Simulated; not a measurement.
# ErS, a composed functional: a self-consistent calculation at fixed positions

Program: an electronic-structure code (development build), plane waves with its own PAW datasets. The cell is a known structure type with other elements put in, at an estimated volume. It was generated, and needn't be a real material.

## Input

Lengths are in Å, energies in eV and positions fractional. Keys for the starting density, mixing and convergence are left out.

```yaml
crystal:
  lattice:
    - [0.0, 2.71939, 2.71939]
    - [2.71939, 0.0, 2.71939]
    - [2.71939, 2.71939, 0.0]
  atoms:
    - { symbol: Er, position: [0.0, 0.0, 0.0], spin: 3.0 }
    - { symbol: S, position: [0.5, 0.5, 0.5], spin: 0.0 }
kpoints:
  mp_grid: { grid: [6, 6, 6], shift: [0, 0, 0] }
magnetization:
  spin_polarized: true
scf:
  occupations: { method: gaussian, width: 0.0214 }
hamiltonian:
  pseudopotentials: { kind: paw }
  xc:
    exchange: hjs_pbesol
    correlation: pbesol
    exx: { coeff: 0.159, omega: 0.3 }
basis:
  ecutwfc: 420
```

## Result

- Free energy: -12884.7985 eV per cell, -6442.3992 eV per atom (its zero depends on the PAW datasets)
- Energy extrapolated to zero smearing: -12884.7984 eV per cell
- Valence electrons: 28
- k-points at the start of the run: 16
- Spin: collinear
- Total spin moment of the cell: about 2.7 μB

Electrons near each atom are the smooth valence density's integral over a sphere (radii in Å: Er 1.40, S 1.32). The spheres may overlap, only waves up to 11 Å⁻¹ are summed, and the values aren't ionic charges. The spin moments are the program's own, from other spheres that don't overlap.

| Atom | Electrons | Spin moment, μB |
|---|---|---|
| Er 1 | 20.00 | 2.73 |
| S 2 | 5.55 | -0.02 |

Long-wave Fourier components of the smooth valence density, as its integral over the cell times exp(-iG·r), in electrons:

| h k l | d, Å | Re | Im |
|---|---|---|---|
| 0 0 1 | 3.140 | 12.0 | 0.00 |
| 0 1 0 | 3.140 | 12.0 | 0.00 |
| 1 0 0 | 3.140 | 12.0 | 0.00 |
| 1 1 1 | 3.140 | 12.0 | 0.00 |
| 0 1 1 | 2.719 | 15.7 | 0.00 |
| 1 0 1 | 2.719 | 15.7 | 0.00 |
| 1 1 0 | 2.719 | 15.7 | 0.00 |
| 0 1 -1 | 1.923 | 10.3 | 0.00 |
| 1 0 -1 | 1.923 | 10.4 | 0.00 |
| 1 1 2 | 1.923 | 10.3 | 0.00 |
| 1 2 1 | 1.923 | 10.3 | 0.00 |
| 1 -1 0 | 1.923 | 10.3 | 0.00 |
| 2 1 1 | 1.923 | 10.3 | 0.00 |
| 0 1 2 | 1.640 | 7.65 | 0.00 |

This state isn't known to be the ground state. An open f shell has many self-consistent states, and a run often ends in a higher one.
